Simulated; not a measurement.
# Ge2Cd2S8Li4, r2SCAN: a self-consistent calculation at fixed positions

Program: an electronic-structure code (development build), plane waves with its own PAW datasets. The cell is a known structure type with other elements put in, at an estimated volume. It was generated, and needn't be a real material.

## Input

Lengths are in Å, energies in eV and positions fractional. Keys for the starting density, mixing and convergence are left out.

```yaml
crystal:
  lattice:
    - [6.291122, 0.0, 0.0]
    - [0.0, 6.607045, 0.0]
    - [-0.096863, 0.0, 7.927867]
  atoms:
    - { symbol: Ge, position: [0.8108, 0.3221, 0.0222] }
    - { symbol: Ge, position: [0.3108, 0.6779, 0.5222] }
    - { symbol: Cd, position: [0.3098, 0.1776, 0.7667] }
    - { symbol: Cd, position: [0.8098, 0.8224, 0.2667] }
    - { symbol: S, position: [0.1709, 0.3152, 0.0132] }
    - { symbol: S, position: [0.6709, 0.6848, 0.5132] }
    - { symbol: S, position: [0.6824, 0.1812, 0.7831] }
    - { symbol: S, position: [0.1824, 0.8188, 0.2831] }
    - { symbol: S, position: [0.6945, 0.648, 0.0291] }
    - { symbol: S, position: [0.1945, 0.352, 0.5291] }
    - { symbol: S, position: [0.6965, 0.1572, 0.2561] }
    - { symbol: S, position: [0.1965, 0.8428, 0.7561] }
    - { symbol: Li, position: [0.307, 0.173, 0.287] }
    - { symbol: Li, position: [0.807, 0.827, 0.787] }
    - { symbol: Li, position: [0.314, 0.672, 0.995] }
    - { symbol: Li, position: [0.814, 0.328, 0.495] }
kpoints:
  mp_grid: { grid: [3, 3, 3], shift: [0.5, 0.5, 0.5] }
magnetization:
  spin_polarized: false
scf:
  occupations: { method: fermi_dirac }
  lower_state_search: "off"
hamiltonian:
  pseudopotentials: { kind: paw }
  xc: r2scan
basis:
  ecutwfc: 500
```

## Result

- Free energy: -33223.4305 eV per cell, -2076.4644 eV per atom (its zero depends on the PAW datasets)
- Energy extrapolated to zero smearing: -33223.4305 eV per cell
- Valence electrons: 128
- k-points at the start of the run: 10
- Spin: not polarised

Electrons near each atom are the smooth valence density's integral over a sphere (radii in Å: Ge 1.40, Cd 1.40, S 1.32, Li 1.40). The spheres may overlap, only waves up to 11 Å⁻¹ are summed, and the values aren't ionic charges.

| Atom | Electrons |
|---|---|
| Ge 1 | 13.16 |
| Ge 2 | 13.16 |
| Cd 3 | 19.18 |
| Cd 4 | 19.18 |
| S 5 | 5.46 |
| S 6 | 5.46 |
| S 7 | 5.46 |
| S 8 | 5.46 |
| S 9 | 5.50 |
| S 10 | 5.50 |
| S 11 | 5.49 |
| S 12 | 5.49 |
| Li 13 | 2.83 |
| Li 14 | 2.83 |
| Li 15 | 2.82 |
| Li 16 | 2.82 |

Long-wave Fourier components of the smooth valence density, as the integral over the cell of the density times exp(-iG·r), in electrons:

| h k l | d, Å | Re | Im |
|---|---|---|---|
| 0 1 0 | 6.607 | 4.52 | 0.00 |
| 0 1 1 | 5.075 | 24.4 | -21.7 |
| 0 1 -1 | 5.075 | -24.4 | -21.7 |
| 1 0 -1 | 4.957 | -25.0 | 29.2 |
| 1 0 1 | 4.899 | 37.8 | 4.33 |
| 1 1 0 | 4.556 | -8.08 | 2.45 |
| 1 -1 0 | 4.556 | 8.08 | -2.45 |
| 1 1 -1 | 3.965 | -13.5 | -4.96 |
| 1 -1 -1 | 3.965 | -13.5 | -4.96 |
| 0 0 2 | 3.964 | -9.33 | 2.42 |
| 1 1 1 | 3.935 | 6.82 | -12.7 |
| 1 -1 1 | 3.935 | 6.82 | -12.7 |
| 0 1 2 | 3.399 | -36.7 | 8.99 |
| 0 1 -2 | 3.399 | -36.7 | -8.99 |

This state isn't known to be the ground state.
